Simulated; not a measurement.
# Tl6Sb2S8, PBE: a self-consistent calculation at fixed positions

Program: an electronic-structure code (development build), plane waves with its own PAW datasets. The cell is a known structure type with other elements put in, at an estimated volume. It was generated, and needn't be a real material.

## Input

Lengths are in Å, energies in eV and positions fractional. Keys for the starting density, mixing and convergence are left out.

```yaml
crystal:
  lattice:
    - [8.266938, 0.0, 0.0]
    - [0.0, 7.183207, 0.0]
    - [0.0, 0.0, 6.868467]
  atoms:
    - { symbol: Tl, position: [0.0, 0.1514, 0.4983] }
    - { symbol: Tl, position: [0.5, 0.8486, 0.9983] }
    - { symbol: Tl, position: [0.2466, 0.3255, 0.9866] }
    - { symbol: Tl, position: [0.2534, 0.6745, 0.4866] }
    - { symbol: Tl, position: [0.7534, 0.3255, 0.9866] }
    - { symbol: Tl, position: [0.7466, 0.6745, 0.4866] }
    - { symbol: Sb, position: [0.0, 0.8268, 0.0] }
    - { symbol: Sb, position: [0.5, 0.1732, 0.5] }
    - { symbol: S, position: [0.0, 0.8226, 0.6454] }
    - { symbol: S, position: [0.5, 0.1774, 0.1454] }
    - { symbol: S, position: [0.0, 0.1436, 0.1166] }
    - { symbol: S, position: [0.5, 0.8564, 0.6166] }
    - { symbol: S, position: [0.2598, 0.3364, 0.6188] }
    - { symbol: S, position: [0.2402, 0.6636, 0.1188] }
    - { symbol: S, position: [0.7402, 0.3364, 0.6188] }
    - { symbol: S, position: [0.7598, 0.6636, 0.1188] }
kpoints:
  mp_grid: { grid: [2, 3, 3], shift: [0.5, 0.5, 0.0] }
magnetization:
  spin_polarized: false
scf:
  occupations: { method: fermi_dirac }
  lower_state_search: "off"
hamiltonian:
  pseudopotentials: { kind: paw }
  xc: pbe
basis:
  ecutwfc: 420
```

## Result

- Free energy: -88845.6022 eV per cell, -5552.8501 eV per atom (its zero depends on the PAW datasets)
- Energy extrapolated to zero smearing: -88845.4372 eV per cell
- Valence electrons: 156
- k-points at the start of the run: 4
- Spin: not polarised

Electrons near each atom are the smooth valence density's integral over a sphere (radii in Å: Tl 1.40, Sb 1.40, S 1.32). The spheres may overlap, only waves up to 11 Å⁻¹ are summed, and the values aren't ionic charges.

| Atom | Electrons |
|---|---|
| Tl 1 | 11.41 |
| Tl 2 | 11.41 |
| Tl 3 | 11.42 |
| Tl 4 | 11.42 |
| Tl 5 | 11.42 |
| Tl 6 | 11.42 |
| Sb 7 | 13.25 |
| Sb 8 | 13.25 |
| S 9 | 5.44 |
| S 10 | 5.44 |
| S 11 | 5.44 |
| S 12 | 5.44 |
| S 13 | 5.43 |
| S 14 | 5.43 |
| S 15 | 5.43 |
| S 16 | 5.43 |

Long-wave Fourier components of the smooth valence density, as its integral over the cell times exp(-iG·r), in electrons:

| h k l | d, Å | Re | Im |
|---|---|---|---|
| 0 1 0 | 7.183 | 5.03 | 0.00 |
| 1 1 0 | 5.422 | 0.00 | 6.05 |
| 1 -1 0 | 5.422 | 0.00 | -6.05 |
| 1 0 1 | 5.283 | 6.66 | 0.23 |
| 1 0 -1 | 5.283 | 6.66 | -0.23 |
| 0 1 1 | 4.964 | 2.15 | 3.03 |
| 0 1 -1 | 4.964 | -2.15 | 3.03 |
| 1 1 1 | 4.256 | 0.37 | -0.30 |
| 1 1 -1 | 4.256 | 0.37 | 0.30 |
| 1 -1 1 | 4.256 | 0.37 | -0.30 |
| 1 -1 -1 | 4.256 | 0.37 | 0.30 |
| 2 0 0 | 4.133 | 3.93 | 0.00 |
| 0 2 0 | 3.592 | -47.9 | 0.00 |
| 2 1 0 | 3.583 | 47.9 | 0.00 |

This state isn't known to be the ground state.
